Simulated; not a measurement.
# Ga9K3, RPBE: a self-consistent calculation at fixed positions

Program: an electronic-structure code (development build), plane waves with its own PAW datasets. The cell matches entry 1523230 of the Crystallography Open Database, at 0.983 times its volume per atom.

## Input

Lengths are in Å, energies in eV and positions fractional. Keys for the starting density, mixing and convergence are left out.

```yaml
crystal:
  lattice:
    - [0.0, 6.241639, 0.0]
    - [6.241639, 0.0, 0.0]
    - [3.120819, 3.120819, -7.356643]
  atoms:
    - { symbol: Ga, position: [0.3931, 0.6985, 0.2138] }
    - { symbol: Ga, position: [0.3015, 0.6069, 0.7862] }
    - { symbol: Ga, position: [0.3931, 0.0877, 0.2138] }
    - { symbol: Ga, position: [0.9123, 0.6069, 0.7862] }
    - { symbol: Ga, position: [0.2217, 0.428, 0.5566] }
    - { symbol: Ga, position: [0.572, 0.7783, 0.4434] }
    - { symbol: Ga, position: [0.2217, 0.0154, 0.5566] }
    - { symbol: Ga, position: [0.9846, 0.7783, 0.4434] }
    - { symbol: K, position: [0.8725, 0.3725, 0.255] }
    - { symbol: K, position: [0.6275, 0.1275, 0.745] }
    - { symbol: K, position: [0.0, 0.0, 0.0] }
    - { symbol: Ga, position: [0.5, 0.5, 0.0] }
kpoints:
  mp_grid: { grid: [3, 3, 3], shift: [0.0, 0.0, 0.5] }
magnetization:
  spin_polarized: false
scf:
  occupations: { method: fermi_dirac }
  lower_state_search: "off"
hamiltonian:
  pseudopotentials: { kind: paw }
  xc: rpbe
basis:
  ecutwfc: 420
```

## Result

- Free energy: -38725.1917 eV per cell, -3227.0993 eV per atom (its zero depends on the PAW datasets)
- Energy extrapolated to zero smearing: -38725.1633 eV per cell
- Valence electrons: 144
- k-points at the start of the run: 6
- Spin: not polarised

Electrons near each atom are the smooth valence density's integral over a sphere (radii in Å: Ga 1.40, K 1.40). The spheres may overlap, only waves up to 11 Å⁻¹ are summed, and the values aren't ionic charges.

| Atom | Electrons |
|---|---|
| Ga 1 | 12.09 |
| Ga 2 | 12.09 |
| Ga 3 | 12.09 |
| Ga 4 | 12.09 |
| Ga 5 | 12.04 |
| Ga 6 | 12.04 |
| Ga 7 | 12.04 |
| Ga 8 | 12.04 |
| K 9 | 7.87 |
| K 10 | 7.87 |
| K 11 | 7.89 |
| Ga 12 | 12.23 |

Long-wave Fourier components of the smooth valence density, as its integral over the cell times exp(-iG·r), in electrons:

| h k l | d, Å | Re | Im |
|---|---|---|---|
| 0 0 1 | 7.357 | -14.9 | 0.00 |
| 0 1 0 | 5.746 | -11.1 | 25.5 |
| 1 0 0 | 5.746 | -11.1 | -25.5 |
| 0 1 1 | 5.746 | -11.1 | -25.5 |
| 1 0 1 | 5.746 | -11.1 | 25.5 |
| 1 -1 0 | 4.413 | 1.31 | 0.00 |
| 1 1 1 | 4.413 | 1.31 | 0.00 |
| 0 1 2 | 3.856 | -11.7 | -3.92 |
| 0 1 -1 | 3.856 | -11.7 | 3.92 |
| 1 0 2 | 3.856 | -11.7 | 3.92 |
| 1 0 -1 | 3.856 | -11.7 | -3.92 |
| 1 1 0 | 3.785 | 2.93 | 0.00 |
| 1 1 2 | 3.785 | 2.93 | 0.00 |
| 1 -1 1 | 3.785 | 2.93 | 0.00 |

This state isn't known to be the ground state.
